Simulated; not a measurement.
# Ta2S4Zn4, HSE06: a self-consistent calculation at fixed positions

Program: an electronic-structure code (development build), plane waves with its own PAW datasets. The cell is a known structure type with other elements put in, at an estimated volume. It was generated, and needn't be a real material.

## Input

Lengths are in Å, energies in eV and positions fractional. Keys for the starting density, mixing and convergence are left out.

```yaml
crystal:
  lattice:
    - [0.0, 0.0, 5.387078]
    - [6.043571, 0.0, 0.0]
    - [3.021785, 5.508263, -2.693539]
  atoms:
    - { symbol: Ta, position: [0.25, 0.0, 0.0] }
    - { symbol: Ta, position: [0.75, 0.0, 0.0] }
    - { symbol: S, position: [0.8965, 0.2988, 0.793] }
    - { symbol: S, position: [0.1035, 0.7012, 0.207] }
    - { symbol: S, position: [0.6035, 0.0918, 0.207] }
    - { symbol: S, position: [0.3965, 0.9082, 0.793] }
    - { symbol: Zn, position: [0.1478, 0.1972, 0.2956] }
    - { symbol: Zn, position: [0.8522, 0.8028, 0.7044] }
    - { symbol: Zn, position: [0.3522, 0.4928, 0.7044] }
    - { symbol: Zn, position: [0.6478, 0.5072, 0.2956] }
kpoints:
  mp_grid: { grid: [3, 2, 2], shift: [0, 0, 0] }
magnetization:
  spin_polarized: false
scf:
  occupations: { method: fermi_dirac }
hamiltonian:
  pseudopotentials: { kind: paw }
  xc: hse06
basis:
  ecutwfc: 420
```

## Result

The hybrid ran on the mesh above. Its free energy and density were then corrected to a 4×4×3 mesh, by adding the change that a PBE run showed between the two meshes.

- Free energy: -36746.9747 eV per cell, -3674.6975 eV per atom (its zero depends on the PAW datasets)
- Valence electrons: 98
- k-points at the start of the run: 6
- Spin: not polarised

Electrons near each atom are the smooth valence density's integral over a sphere (radii in Å: Ta 1.40, S 1.32, Zn 1.40). The spheres may overlap, only waves up to 11 Å⁻¹ are summed, and the values aren't ionic charges.

| Atom | Electrons |
|---|---|
| Ta 1 | 12.67 |
| Ta 2 | 12.67 |
| S 3 | 5.98 |
| S 4 | 5.98 |
| S 5 | 5.98 |
| S 6 | 5.98 |
| Zn 7 | 11.01 |
| Zn 8 | 11.01 |
| Zn 9 | 11.02 |
| Zn 10 | 11.02 |

Long-wave Fourier components of the smooth valence density, as its integral over the cell times exp(-iG·r), in electrons:

| h k l | d, Å | Re | Im |
|---|---|---|---|
| 0 0 1 | 5.508 | 13.9 | 0.00 |
| 0 1 1 | 5.299 | 11.4 | 0.00 |
| 0 1 0 | 5.299 | 11.4 | 0.00 |
| 1 -1 -2 | 3.248 | -17.1 | 0.00 |
| 1 1 1 | 3.248 | -17.1 | 0.00 |
| 1 1 -1 | 3.248 | 17.1 | 0.00 |
| 1 -1 0 | 3.248 | 17.1 | 0.00 |
| 0 1 2 | 3.138 | 30.9 | 0.00 |
| 0 1 -1 | 3.138 | 30.9 | 0.00 |
| 0 2 1 | 3.022 | -7.20 | 0.00 |
| 0 0 2 | 2.754 | -22.7 | 0.00 |
| 2 0 -1 | 2.693 | 28.9 | 0.00 |
| 0 2 2 | 2.649 | 12.9 | 0.00 |
| 0 2 0 | 2.649 | 12.9 | 0.00 |

This state isn't known to be the ground state.
